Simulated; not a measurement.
# S7MoP2K, PBE: a self-consistent calculation at fixed positions

Program: an electronic-structure code (development build), plane waves with its own PAW datasets. The cell is disordered. It was generated, and needn't be a real material.

## Input

Lengths are in Å, energies in eV and positions fractional. Keys for the starting density, mixing and convergence are left out.

```yaml
crystal:
  lattice:
    - [6.531625, 0.965361, -0.882243]
    - [-0.565964, 6.46876, 1.330711]
    - [1.700097, -0.10457, 6.359446]
  atoms:
    - { symbol: S, position: [0.511045, 0.915917, 0.308059] }
    - { symbol: S, position: [0.011819, 0.964565, 0.58281] }
    - { symbol: S, position: [0.80175, 0.903137, 0.971683] }
    - { symbol: S, position: [0.591967, 0.142992, 0.618987] }
    - { symbol: S, position: [0.697799, 0.552934, 0.257458] }
    - { symbol: S, position: [0.838584, 0.163149, 0.249607] }
    - { symbol: S, position: [0.633188, 0.355095, 0.936391] }
    - { symbol: Mo, position: [0.139662, 0.696096, 0.215626] }
    - { symbol: P, position: [0.239317, 0.233088, 0.264896] }
    - { symbol: P, position: [0.556558, 0.724285, 0.701612] }
    - { symbol: K, position: [0.143216, 0.404627, 0.761752] }
kpoints:
  mp_grid: { grid: [3, 3, 3], shift: [0.5, 0.5, 0.5] }
magnetization:
  spin_polarized: false
scf:
  occupations: { method: fermi_dirac }
  lower_state_search: "off"
hamiltonian:
  pseudopotentials: { kind: paw }
  xc: pbe
basis:
  ecutwfc: 420
```

## Result

- Free energy: -14307.8133 eV per cell, -1300.7103 eV per atom (its zero depends on the PAW datasets)
- Energy extrapolated to zero smearing: -14307.5852 eV per cell
- Valence electrons: 75
- k-points at the start of the run: 14
- Spin: not polarised

Electrons near each atom are the smooth valence density's integral over a sphere (radii in Å: S 1.32, Mo 1.40, P 1.39, K 1.40). The spheres may overlap, only waves up to 11 Å⁻¹ are summed, and the values aren't ionic charges.

| Atom | Electrons |
|---|---|
| S 1 | 4.98 |
| S 2 | 4.92 |
| S 3 | 4.92 |
| S 4 | 4.93 |
| S 5 | 4.92 |
| S 6 | 4.92 |
| S 7 | 4.95 |
| Mo 8 | 11.96 |
| P 9 | 3.88 |
| P 10 | 3.80 |
| K 11 | 7.81 |

Long-wave Fourier components of the smooth valence density, as its integral over the cell times exp(-iG·r), in electrons:

| h k l | d, Å | Re | Im |
|---|---|---|---|
| 1 0 0 | 6.610 | 4.04 | 2.37 |
| 0 1 0 | 6.546 | 0.72 | 2.95 |
| 0 0 1 | 6.456 | 1.05 | -10.1 |
| 0 1 1 | 4.997 | 3.06 | 0.28 |
| 1 0 1 | 4.922 | -0.68 | -0.67 |
| 1 1 0 | 4.680 | 2.39 | 10.4 |
| 1 -1 0 | 4.623 | -5.66 | 4.07 |
| 1 0 -1 | 4.365 | 4.01 | 6.20 |
| 0 1 -1 | 4.279 | -15.8 | 2.18 |
| 1 1 1 | 4.197 | 1.21 | -2.08 |
| 1 -1 -1 | 3.804 | 6.96 | -9.37 |
| 1 -1 1 | 3.715 | -6.58 | 7.56 |
| 1 1 -1 | 3.481 | 1.57 | 9.49 |
| 2 0 0 | 3.305 | -2.51 | -18.8 |

This state isn't known to be the ground state.
